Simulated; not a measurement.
# O6WSr2Au, a composed functional: a self-consistent calculation at fixed positions

Program: an electronic-structure code (development build), plane waves with its own PAW datasets. The cell is a known structure type with other elements put in, at an estimated volume. It was generated, and needn't be a real material.

## Input

Lengths are in Å, energies in eV and positions fractional. Keys for the starting density, mixing and convergence are left out.

```yaml
crystal:
  lattice:
    - [0.0, 4.085084, 4.085084]
    - [4.085084, 0.0, 4.085084]
    - [4.085084, 4.085084, 0.0]
  atoms:
    - { symbol: O, position: [0.75, 0.25, 0.25] }
    - { symbol: O, position: [0.25, 0.75, 0.25] }
    - { symbol: O, position: [0.25, 0.75, 0.75] }
    - { symbol: O, position: [0.75, 0.25, 0.75] }
    - { symbol: O, position: [0.25, 0.25, 0.75] }
    - { symbol: O, position: [0.75, 0.75, 0.25] }
    - { symbol: W, position: [0.0, 0.0, 0.0] }
    - { symbol: Sr, position: [0.25, 0.25, 0.25] }
    - { symbol: Sr, position: [0.75, 0.75, 0.75] }
    - { symbol: Au, position: [0.5, 0.5, 0.5] }
kpoints:
  mp_grid: { grid: [4, 4, 4], shift: [0.0, 0.0, 0.0] }
magnetization:
  spin_polarized: false
scf:
  occupations: { method: fermi_dirac }
  lower_state_search: "off"
hamiltonian:
  pseudopotentials: { kind: paw }
  xc: { exchange: r2scan, correlation: pbesol }
basis:
  ecutwfc: 500
```

## Result

- Free energy: -34134.0409 eV per cell, -3413.4041 eV per atom (its zero depends on the PAW datasets)
- Energy extrapolated to zero smearing: -34133.9591 eV per cell
- Valence electrons: 89
- k-points at the start of the run: 8
- Spin: not polarised

Electrons near each atom are the smooth valence density's integral over a sphere (radii in Å: O 0.95, W 1.40, Sr 1.40, Au 1.40). The spheres may overlap, only waves up to 11 Å⁻¹ are summed, and the values aren't ionic charges.

| Atom | Electrons |
|---|---|
| O 1 | 5.74 |
| O 2 | 5.74 |
| O 3 | 5.74 |
| O 4 | 5.74 |
| O 5 | 5.74 |
| O 6 | 5.74 |
| W 7 | 12.58 |
| Sr 8 | 7.94 |
| Sr 9 | 7.94 |
| Au 10 | 18.44 |

Long-wave Fourier components of the smooth valence density, as its integral over the cell times exp(-iG·r), in electrons:

| h k l | d, Å | Re | Im |
|---|---|---|---|
| 0 0 1 | 4.717 | -5.06 | 0.00 |
| 0 1 0 | 4.717 | -5.06 | 0.00 |
| 1 0 0 | 4.717 | -5.06 | 0.00 |
| 1 1 1 | 4.717 | -5.06 | 0.00 |
| 0 1 1 | 4.085 | 21.7 | 0.00 |
| 1 0 1 | 4.085 | 21.7 | 0.00 |
| 1 1 0 | 4.085 | 21.7 | 0.00 |
| 1 2 1 | 2.889 | 18.0 | 0.00 |
| 2 1 1 | 2.889 | 18.0 | 0.00 |
| 0 1 -1 | 2.889 | 18.0 | 0.00 |
| 1 0 -1 | 2.889 | 18.0 | 0.00 |
| 1 1 2 | 2.889 | 18.0 | 0.00 |
| 1 -1 0 | 2.889 | 18.0 | 0.00 |
| 0 1 2 | 2.463 | -4.07 | 0.00 |

This state isn't known to be the ground state.
